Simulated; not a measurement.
# Ti4O11Ba4, r2SCAN +U: a self-consistent calculation at fixed positions

Program: an electronic-structure code (development build), plane waves with its own PAW datasets. The cell is a crystal's, with a point defect. It was generated, and needn't be a real material.

## Input

Lengths are in Å, energies in eV and positions fractional. Keys for the starting density, mixing and convergence are left out.

```yaml
crystal:
  lattice:
    - [4.04473541, 4.04473541, 0.0]
    - [-4.04473541, 4.04473541, 0.0]
    - [0.0, 0.0, 8.08947081]
  atoms:
    - { symbol: Ti, position: [0.0, 0.0, 0.0] }
    - { symbol: Ti, position: [0.0, 0.0, 0.5] }
    - { symbol: Ti, position: [0.5, 0.5, 0.0] }
    - { symbol: Ti, position: [0.5, 0.5, 0.5] }
    - { symbol: O, position: [0.25, 0.75, 0.0] }
    - { symbol: O, position: [0.241892871, 0.758107129, 0.5] }
    - { symbol: O, position: [0.75, 0.25, 0.0] }
    - { symbol: O, position: [0.758107129, 0.241892871, 0.5] }
    - { symbol: O, position: [0.25, 0.25, 0.0] }
    - { symbol: O, position: [0.241892871, 0.241892871, 0.5] }
    - { symbol: O, position: [0.75, 0.75, 0.0] }
    - { symbol: O, position: [0.758107129, 0.758107129, 0.5] }
    - { symbol: O, position: [0.0, 0.0, 0.25] }
    - { symbol: O, position: [0.0, 0.0, 0.75] }
    - { symbol: O, position: [0.5, 0.5, 0.241892871] }
    - { symbol: Ba, position: [0.5, 0.0, 0.25] }
    - { symbol: Ba, position: [0.5, 0.0, 0.75] }
    - { symbol: Ba, position: [0.0, 0.5, 0.25] }
    - { symbol: Ba, position: [0.0, 0.5, 0.75] }
kpoints:
  mp_grid: { grid: [3, 3, 3], shift: [0.0, 0.0, 0.5] }
magnetization:
  spin_polarized: true
  initial_magnetization: 1.0
scf:
  occupations: { method: fermi_dirac, width: 0.014 }
hamiltonian:
  pseudopotentials: { kind: paw }
  xc: r2scan
  hubbard:
    projectors: all-electron-ortho-atomic
    sites: [{ species: Ti, l: d, u_eff: 5.14 }]
basis:
  ecutwfc: 500
total_charge: 1
```

## Result

- Free energy: -40157.4923 eV per cell, -2113.5522 eV per atom (its zero depends on the PAW datasets)
- Energy extrapolated to zero smearing: -40157.4923 eV per cell
- Valence electrons: 153
- k-points at the start of the run: 6
- Spin: collinear
- Total spin moment of the cell: about -1.0 μB

Electrons near each atom are the smooth valence density's integral over a sphere (radii in Å: Ti 1.40, O 0.95, Ba 1.40). The spheres may overlap, only waves up to 11 Å⁻¹ are summed, and the values aren't ionic charges. The spin moments are the program's own, from other spheres that don't overlap.

| Atom | Electrons | Spin moment, μB |
|---|---|---|
| Ti 1 | 11.28 | 0.00 |
| Ti 2 | 11.62 | 0.00 |
| Ti 3 | 11.21 | -0.11 |
| Ti 4 | 10.86 | -0.51 |
| O 5 | 5.73 | 0.00 |
| O 6 | 5.74 | 0.02 |
| O 7 | 5.73 | 0.00 |
| O 8 | 5.74 | 0.02 |
| O 9 | 5.73 | 0.00 |
| O 10 | 5.74 | 0.02 |
| O 11 | 5.73 | 0.00 |
| O 12 | 5.74 | 0.02 |
| O 13 | 5.74 | 0.00 |
| O 14 | 5.74 | 0.00 |
| O 15 | 5.71 | 0.05 |
| Ba 16 | 7.40 | 0.00 |
| Ba 17 | 7.39 | -0.01 |
| Ba 18 | 7.40 | 0.00 |
| Ba 19 | 7.39 | -0.01 |

Long-wave Fourier components of the smooth valence density, as its integral over the cell times exp(-iG·r), in electrons:

| h k l | d, Å | Re | Im |
|---|---|---|---|
| 0 0 1 | 8.089 | 0.24 | -5.99 |
| 0 1 0 | 5.720 | 6.96 | 0.00 |
| 1 0 0 | 5.720 | 6.96 | 0.00 |
| 0 1 1 | 4.670 | -1.38 | 5.59 |
| 0 1 -1 | 4.670 | -1.38 | -5.59 |
| 1 0 1 | 4.670 | -1.38 | 5.59 |
| 1 0 -1 | 4.670 | -1.38 | -5.59 |
| 1 1 0 | 4.045 | 28.5 | 0.00 |
| 1 -1 0 | 4.045 | 28.5 | 0.00 |
| 0 0 2 | 4.045 | 39.2 | -0.62 |
| 1 1 1 | 3.618 | 0.14 | -5.06 |
| 1 1 -1 | 3.618 | 0.14 | 5.06 |
| 1 -1 1 | 3.618 | 0.14 | -5.06 |
| 1 -1 -1 | 3.618 | 0.14 | 5.06 |

This state isn't known to be the ground state.
